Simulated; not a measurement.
# Rh3SiDy, PBE: a self-consistent calculation at fixed positions

Program: an electronic-structure code (development build), plane waves with its own PAW datasets. The cell is a known structure type with other elements put in, then strained and with its atoms displaced. It was generated, and needn't be a real material.

## Input

Lengths are in Å, energies in eV and positions fractional. Keys for the starting density, mixing and convergence are left out.

```yaml
crystal:
  lattice:
    - [4.259225, 0.041451, -0.010414]
    - [0.041451, 4.348208, -0.019454]
    - [-0.010414, -0.019454, 4.298945]
  atoms:
    - { symbol: Rh, position: [0.984367, 0.465541, 0.493603] }
    - { symbol: Rh, position: [0.483301, 0.005562, 0.490308] }
    - { symbol: Rh, position: [0.525854, 0.481729, 0.024169] }
    - { symbol: Si, position: [0.494622, 0.494809, 0.49465] }
    - { symbol: Dy, position: [0.986326, 0.981454, 0.014847] }
kpoints:
  mp_grid: { grid: [4, 4, 4], shift: [0.5, 0.0, 0.0] }
magnetization:
  spin_polarized: true
scf:
  occupations: { method: fermi_dirac }
hamiltonian:
  pseudopotentials: { kind: paw }
  xc: pbe
basis:
  ecutwfc: 420
```

## Result

- Free energy: -30451.8585 eV per cell, -6090.3717 eV per atom (its zero depends on the PAW datasets)
- Energy extrapolated to zero smearing: -30451.7603 eV per cell
- Valence electrons: 75
- k-points at the start of the run: 32
- Spin: collinear
- Total spin moment of the cell: about 4.8 μB

Electrons near each atom are the smooth valence density's integral over a sphere (radii in Å: Rh 1.40, Si 1.40, Dy 1.40). The spheres may overlap, only waves up to 11 Å⁻¹ are summed, and the values aren't ionic charges. The spin moments are the program's own, from other spheres that don't overlap.

| Atom | Electrons | Spin moment, μB |
|---|---|---|
| Rh 1 | 16.69 | 0.01 |
| Rh 2 | 16.62 | 0.01 |
| Rh 3 | 16.68 | 0.01 |
| Si 4 | 5.84 | 0.00 |
| Dy 5 | 17.83 | 4.78 |

Long-wave Fourier components of the smooth valence density, as its integral over the cell times exp(-iG·r), in electrons:

| h k l | d, Å | Re | Im |
|---|---|---|---|
| 0 1 0 | 4.348 | 0.09 | -3.21 |
| 0 0 1 | 4.299 | -0.37 | -4.96 |
| 1 0 0 | 4.259 | -0.03 | 3.35 |
| 1 1 0 | 3.072 | 3.26 | -2.04 |
| 0 1 -1 | 3.071 | 2.95 | 2.72 |
| 0 1 1 | 3.043 | 2.58 | 3.29 |
| 1 0 -1 | 3.033 | 2.72 | 2.17 |
| 1 0 1 | 3.018 | 3.39 | 3.64 |
| 1 -1 0 | 3.013 | 2.67 | -3.59 |
| 1 1 -1 | 2.511 | 36.5 | 6.65 |
| 1 1 1 | 2.488 | 36.1 | 3.56 |
| 1 -1 1 | 2.471 | 35.6 | -3.95 |
| 1 -1 -1 | 2.464 | 36.4 | -1.03 |
| 0 2 0 | 2.174 | 31.1 | 6.53 |

This state isn't known to be the ground state. An open f shell has many self-consistent states, and a run often ends in a higher one.
